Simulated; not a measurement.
# OsNaH3, r2SCAN: a self-consistent calculation at fixed positions

Program: an electronic-structure code (development build), plane waves with its own PAW datasets. The cell is a known structure type with other elements put in, at an estimated volume. It was generated, and needn't be a real material.

## Input

Lengths are in Å, energies in eV and positions fractional. Keys for the starting density, mixing and convergence are left out.

```yaml
crystal:
  lattice:
    - [3.486489, 0.0, 0.0]
    - [0.0, 3.486489, 0.0]
    - [0.0, 0.0, 3.486489]
  atoms:
    - { symbol: Os, position: [0.0, 0.0, 0.0] }
    - { symbol: Na, position: [0.5, 0.5, 0.5] }
    - { symbol: H, position: [0.5, 0.0, 0.0] }
    - { symbol: H, position: [0.0, 0.5, 0.0] }
    - { symbol: H, position: [0.0, 0.0, 0.5] }
kpoints:
  mp_grid: { grid: [5, 5, 5], shift: [0.5, 0.5, 0.5] }
magnetization:
  spin_polarized: false
scf:
  occupations: { method: fermi_dirac }
  lower_state_search: "off"
hamiltonian:
  pseudopotentials: { kind: paw }
  xc: r2scan
basis:
  ecutwfc: 500
```

## Result

- Free energy: -12933.7506 eV per cell, -2586.7501 eV per atom (its zero depends on the PAW datasets)
- Energy extrapolated to zero smearing: -12933.7396 eV per cell
- Valence electrons: 28
- k-points at the start of the run: 10
- Spin: not polarised

Electrons near each atom are the smooth valence density's integral over a sphere (radii in Å: Os 1.40, Na 1.40, H 0.66). The spheres may overlap, only waves up to 11 Å⁻¹ are summed, and the values aren't ionic charges.

| Atom | Electrons |
|---|---|
| Os 1 | 15.13 |
| Na 2 | 8.50 |
| H 3 | 0.77 |
| H 4 | 0.77 |
| H 5 | 0.77 |

Long-wave Fourier components of the smooth valence density, as its integral over the cell times exp(-iG·r), in electrons:

| h k l | d, Å | Re | Im |
|---|---|---|---|
| 0 0 1 | 3.486 | 4.09 | 0.00 |
| 0 1 0 | 3.486 | 4.09 | 0.00 |
| 1 0 0 | 3.486 | 4.09 | 0.00 |
| 0 1 1 | 2.465 | 12.7 | 0.00 |
| 0 1 -1 | 2.465 | 12.7 | 0.00 |
| 1 0 1 | 2.465 | 12.7 | 0.00 |
| 1 0 -1 | 2.465 | 12.7 | 0.00 |
| 1 1 0 | 2.465 | 12.7 | 0.00 |
| 1 -1 0 | 2.465 | 12.7 | 0.00 |
| 1 1 1 | 2.013 | -1.47 | 0.00 |
| 1 1 -1 | 2.013 | -1.47 | 0.00 |
| 1 -1 1 | 2.013 | -1.47 | 0.00 |
| 1 -1 -1 | 2.013 | -1.47 | 0.00 |
| 0 0 2 | 1.743 | 9.55 | 0.00 |

This state isn't known to be the ground state.
